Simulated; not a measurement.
# Rh2Cu2Se10Rb2, a composed functional: a self-consistent calculation at fixed positions

Program: an electronic-structure code (development build), plane waves with its own PAW datasets. The cell is a known structure type with other elements put in, then strained and with its atoms displaced. It was generated, and needn't be a real material.

## Input

Lengths are in Å, energies in eV and positions fractional. Keys for the starting density, mixing and convergence are left out.

```yaml
crystal:
  lattice:
    - [5.848937, -0.00544, -0.205423]
    - [-0.006322, 7.267305, 0.173364]
    - [-2.0778, 0.211295, 9.58739]
  atoms:
    - { symbol: Rh, position: [0.496666, 0.011543, 0.488974] }
    - { symbol: Rh, position: [0.500484, 0.509681, 0.498706] }
    - { symbol: Cu, position: [0.119509, 0.25008, 0.614271] }
    - { symbol: Cu, position: [0.884788, 0.752636, 0.39102] }
    - { symbol: Se, position: [0.727388, 0.232731, 0.632726] }
    - { symbol: Se, position: [0.263547, 0.757794, 0.360081] }
    - { symbol: Se, position: [0.719276, 0.266447, 0.896361] }
    - { symbol: Se, position: [0.28225, 0.745644, 0.108326] }
    - { symbol: Se, position: [0.051199, 0.748358, 0.666716] }
    - { symbol: Se, position: [0.957072, 0.250832, 0.337788] }
    - { symbol: Se, position: [0.324314, 0.985623, 0.723676] }
    - { symbol: Se, position: [0.721285, 0.501101, 0.29089] }
    - { symbol: Se, position: [0.681189, 0.02091, 0.287003] }
    - { symbol: Se, position: [0.337506, 0.51004, 0.71964] }
    - { symbol: Rb, position: [0.260803, 0.267384, 0.046526] }
    - { symbol: Rb, position: [0.735451, 0.754678, 0.937879] }
kpoints:
  mp_grid: { grid: [3, 3, 2], shift: [0.0, 0.5, 0.5] }
magnetization:
  spin_polarized: false
scf:
  occupations: { method: fermi_dirac }
  lower_state_search: "off"
hamiltonian:
  pseudopotentials: { kind: paw }
  xc: { exchange: { rpw86: 0.4, rpbe: 0.6 }, correlation: lyp }
basis:
  ecutwfc: 420
```

## Result

- Free energy: -87558.9396 eV per cell, -5472.4337 eV per atom (its zero depends on the PAW datasets)
- Energy extrapolated to zero smearing: -87558.7747 eV per cell
- Valence electrons: 250
- k-points at the start of the run: 9
- Spin: not polarised

Electrons near each atom are the smooth valence density's integral over a sphere (radii in Å: Rh 1.40, Cu 1.40, Se 1.40, Rb 1.40). The spheres may overlap, only waves up to 11 Å⁻¹ are summed, and the values aren't ionic charges.

| Atom | Electrons |
|---|---|
| Rh 1 | 16.21 |
| Rh 2 | 16.13 |
| Cu 3 | 18.65 |
| Cu 4 | 18.83 |
| Se 5 | 15.11 |
| Se 6 | 15.16 |
| Se 7 | 14.90 |
| Se 8 | 14.93 |
| Se 9 | 15.10 |
| Se 10 | 15.20 |
| Se 11 | 15.10 |
| Se 12 | 15.24 |
| Se 13 | 15.18 |
| Se 14 | 15.08 |
| Rb 15 | 7.47 |
| Rb 16 | 7.48 |

Long-wave Fourier components of the smooth valence density, as its integral over the cell times exp(-iG·r), in electrons:

| h k l | d, Å | Re | Im |
|---|---|---|---|
| 0 0 1 | 9.501 | -69.3 | -0.17 |
| 0 1 0 | 7.262 | -0.33 | 0.44 |
| 0 1 1 | 5.901 | 25.8 | -0.62 |
| 1 0 0 | 5.673 | -8.87 | 0.66 |
| 0 1 -1 | 5.646 | -31.2 | 1.02 |
| 1 0 -1 | 5.503 | -32.1 | 2.53 |
| 0 0 2 | 4.750 | -15.9 | 6.15 |
| 1 1 0 | 4.489 | 26.3 | -0.66 |
| 1 -1 0 | 4.452 | -30.3 | -1.57 |
| 1 -1 -1 | 4.425 | -12.2 | -4.59 |
| 1 0 1 | 4.416 | 24.5 | -6.00 |
| 1 1 -1 | 4.348 | 15.0 | -4.52 |
| 1 0 -2 | 4.184 | 37.2 | 1.53 |
| 0 1 2 | 4.061 | -16.7 | -1.98 |

This state isn't known to be the ground state.
